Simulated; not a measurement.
# Nb6Tl2, a composed functional: a self-consistent calculation at fixed positions

Program: an electronic-structure code (development build), plane waves with its own PAW datasets. The cell matches entry 1521727 of the Crystallography Open Database, at 1.012 times its volume per atom.

## Input

Lengths are in Å, energies in eV and positions fractional. Keys for the starting density, mixing and convergence are left out.

```yaml
crystal:
  lattice:
    - [5.317297, 0.0, 0.0]
    - [0.0, 5.317297, 0.0]
    - [0.0, 0.0, 5.317297]
  atoms:
    - { symbol: Nb, position: [0.25, 0.0, 0.5] }
    - { symbol: Nb, position: [0.5, 0.75, 0.0] }
    - { symbol: Nb, position: [0.75, 0.0, 0.5] }
    - { symbol: Nb, position: [0.5, 0.25, 0.0] }
    - { symbol: Nb, position: [0.0, 0.5, 0.75] }
    - { symbol: Nb, position: [0.0, 0.5, 0.25] }
    - { symbol: Tl, position: [0.0, 0.0, 0.0] }
    - { symbol: Tl, position: [0.5, 0.5, 0.5] }
kpoints:
  mp_grid: { grid: [2, 2, 2], shift: [0, 0, 0] }
magnetization:
  spin_polarized: false
scf:
  occupations: { method: fermi_dirac, width: 0.1152 }
hamiltonian:
  pseudopotentials: { kind: paw }
  xc:
    exchange: hjs_pbesol
    correlation: pbesol
    exx: { coeff: 0.184, omega: 0.254 }
basis:
  ecutwfc: 420
```

## Result

The hybrid ran on the mesh above. Its free energy and density were then corrected to a 4×4×4 mesh, by adding the change that a PBEsol run showed between the two meshes.

- Free energy: -49702.4355 eV per cell, -6212.8044 eV per atom (its zero depends on the PAW datasets)
- Valence electrons: 104
- k-points at the start of the run: 4
- Spin: not polarised

Electrons near each atom are the smooth valence density's integral over a sphere (radii in Å: Nb 1.40, Tl 1.40). The spheres may overlap, only waves up to 11 Å⁻¹ are summed, and the values aren't ionic charges.

| Atom | Electrons |
|---|---|
| Nb 1 | 11.38 |
| Nb 2 | 11.38 |
| Nb 3 | 11.38 |
| Nb 4 | 11.38 |
| Nb 5 | 11.38 |
| Nb 6 | 11.38 |
| Tl 7 | 11.69 |
| Tl 8 | 11.69 |

Long-wave Fourier components of the smooth valence density, as its integral over the cell times exp(-iG·r), in electrons:

| h k l | d, Å | Re | Im |
|---|---|---|---|
| 0 1 1 | 3.760 | 0.18 | 0.00 |
| 0 1 -1 | 3.760 | 0.18 | 0.00 |
| 1 0 1 | 3.760 | 0.18 | 0.00 |
| 1 0 -1 | 3.760 | 0.18 | 0.00 |
| 1 1 0 | 3.760 | 0.18 | 0.00 |
| 1 -1 0 | 3.760 | 0.18 | 0.00 |
| 0 0 2 | 2.659 | 23.7 | 0.00 |
| 0 2 0 | 2.659 | 23.7 | 0.00 |
| 2 0 0 | 2.659 | 23.7 | 0.00 |
| 0 1 2 | 2.378 | 19.7 | 0.00 |
| 0 1 -2 | 2.378 | 19.7 | 0.00 |
| 0 2 1 | 2.378 | -19.7 | 0.00 |
| 0 2 -1 | 2.378 | -19.7 | 0.00 |
| 1 0 2 | 2.378 | -19.7 | 0.00 |

This state isn't known to be the ground state.
